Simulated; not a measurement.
# Yb3Ge6, r2SCAN: a self-consistent calculation at fixed positions

Program: an electronic-structure code (development build), plane waves with its own PAW datasets. The cell is a known structure type with other elements put in, then strained and with its atoms displaced. It was generated, and needn't be a real material.

## Input

Lengths are in Å, energies in eV and positions fractional. Keys for the starting density, mixing and convergence are left out.

```yaml
crystal:
  lattice:
    - [2.628553, 4.672283, -0.014224]
    - [-2.696195, 4.711336, 0.018897]
    - [-0.045225, 0.003684, 7.196786]
  atoms:
    - { symbol: Yb, position: [0.495044, 0.513156, 0.508589] }
    - { symbol: Yb, position: [0.49419, 0.993831, 0.840869] }
    - { symbol: Yb, position: [0.99175, 0.511397, 0.159367] }
    - { symbol: Ge, position: [0.168747, 0.170576, 0.498435] }
    - { symbol: Ge, position: [0.836127, 0.34311, 0.844002] }
    - { symbol: Ge, position: [0.64414, 0.166906, 0.166703] }
    - { symbol: Ge, position: [0.863146, 0.819708, 0.484081] }
    - { symbol: Ge, position: [0.184155, 0.666295, 0.81661] }
    - { symbol: Ge, position: [0.335285, 0.827338, 0.148542] }
kpoints:
  mp_grid: { grid: [4, 4, 3], shift: [0.0, 0.0, 0.5] }
magnetization:
  spin_polarized: false
scf:
  occupations: { method: fermi_dirac }
  lower_state_search: standard
hamiltonian:
  pseudopotentials: { kind: paw }
  xc: r2scan
basis:
  ecutwfc: 500
```

## Result

- Free energy: -67236.6614 eV per cell, -7470.7402 eV per atom (its zero depends on the PAW datasets)
- Energy extrapolated to zero smearing: -67236.4662 eV per cell
- Valence electrons: 156
- k-points at the start of the run: 26
- Spin: not polarised

Electrons near each atom are the smooth valence density's integral over a sphere (radii in Å: Yb 1.40, Ge 1.40). The spheres may overlap, only waves up to 11 Å⁻¹ are summed, and the values aren't ionic charges.

| Atom | Electrons |
|---|---|
| Yb 1 | 22.20 |
| Yb 2 | 22.22 |
| Yb 3 | 22.21 |
| Ge 4 | 12.86 |
| Ge 5 | 12.91 |
| Ge 6 | 12.90 |
| Ge 7 | 12.90 |
| Ge 8 | 12.96 |
| Ge 9 | 12.91 |

Long-wave Fourier components of the smooth valence density, as its integral over the cell times exp(-iG·r), in electrons:

| h k l | d, Å | Re | Im |
|---|---|---|---|
| 0 0 1 | 7.196 | 2.63 | 0.71 |
| 1 1 0 | 4.691 | -8.55 | -1.62 |
| 0 1 0 | 4.660 | -10.4 | 4.77 |
| 1 0 0 | 4.602 | -9.04 | -3.24 |
| 0 1 1 | 3.932 | 8.80 | 10.1 |
| 1 1 1 | 3.932 | -13.9 | 0.58 |
| 1 1 -1 | 3.929 | -21.8 | -6.03 |
| 1 0 -1 | 3.895 | 0.86 | 16.1 |
| 0 1 -1 | 3.891 | 9.14 | -11.9 |
| 1 0 1 | 3.859 | 7.75 | -12.2 |
| 0 0 2 | 3.598 | 4.38 | -1.24 |
| 0 1 2 | 2.864 | -4.59 | 14.7 |
| 1 1 2 | 2.856 | 13.6 | -6.38 |
| 1 1 -2 | 2.854 | 9.92 | -1.48 |

This state isn't known to be the ground state.
